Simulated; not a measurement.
# NdRh2Ge2, PBEsol: a self-consistent calculation at fixed positions

Program: an electronic-structure code (development build), plane waves with its own PAW datasets. The cell is a slab in vacuum. It was generated, and needn't be a real material.

## Input

Lengths are in Å, energies in eV and positions fractional. Keys for the starting density, mixing and convergence are left out.

```yaml
crystal:
  lattice:
    - [5.898036, 0.0, 0.0]
    - [-0.124484, -6.015441, 0.0]
    - [0.0, 0.0, 18.48526651]
  atoms:
    - { symbol: Nd, position: [0.775267, 0.099461, 0.49788835] }
    - { symbol: Rh, position: [0.494136, 0.625376, 0.48176765] }
    - { symbol: Rh, position: [0.969188, 0.6439, 0.49484752] }
    - { symbol: Ge, position: [0.254568, 0.302588, 0.45982567] }
    - { symbol: Ge, position: [0.241442, 0.938391, 0.54017433] }
kpoints:
  mp_grid: { grid: [3, 3, 1], shift: [0.5, 0.0, 0.0] }
magnetization:
  spin_polarized: false
scf:
  occupations: { method: fermi_dirac, width: 0.0341 }
  lower_state_search: "off"
hamiltonian:
  pseudopotentials: { kind: paw }
  xc: pbesol
efield:
  axis: 3
  dipole_correction: true
basis:
  ecutwfc: 420
```

## Result

- Free energy: -28414.1843 eV per cell, -5682.8369 eV per atom (its zero depends on the PAW datasets)
- Energy extrapolated to zero smearing: -28414.0970 eV per cell
- Valence electrons: 76
- k-points at the start of the run: 5
- Spin: not polarised

Electrons near each atom are the smooth valence density's integral over a sphere (radii in Å: Nd 1.40, Rh 1.40, Ge 1.40). The spheres may overlap, only waves up to 11 Å⁻¹ are summed, and the values aren't ionic charges.

| Atom | Electrons |
|---|---|
| Nd 1 | 11.43 |
| Rh 2 | 15.99 |
| Rh 3 | 15.98 |
| Ge 4 | 12.83 |
| Ge 5 | 12.82 |

Long-wave Fourier components of the smooth valence density, as its integral over the cell times exp(-iG·r), in electrons:

| h k l | d, Å | Re | Im |
|---|---|---|---|
| 0 0 1 | 18.485 | -73.8 | -2.65 |
| 0 0 2 | 9.243 | 67.8 | 5.04 |
| 0 0 3 | 6.162 | -58.9 | -6.98 |
| 0 1 0 | 6.015 | -3.62 | 9.15 |
| 1 0 0 | 5.897 | 1.79 | -11.9 |
| 0 1 1 | 5.720 | 1.16 | -3.95 |
| 0 1 -1 | 5.720 | 6.31 | -14.4 |
| 1 0 1 | 5.618 | -1.66 | 12.5 |
| 1 0 -1 | 5.618 | -2.00 | 9.61 |
| 0 1 2 | 5.042 | 0.71 | -0.62 |
| 0 1 -2 | 5.042 | -8.86 | 19.0 |
| 1 0 2 | 4.971 | 1.65 | -11.5 |
| 1 0 -2 | 4.971 | 2.28 | -5.98 |
| 0 0 4 | 4.621 | 48.4 | 8.38 |

This state isn't known to be the ground state.
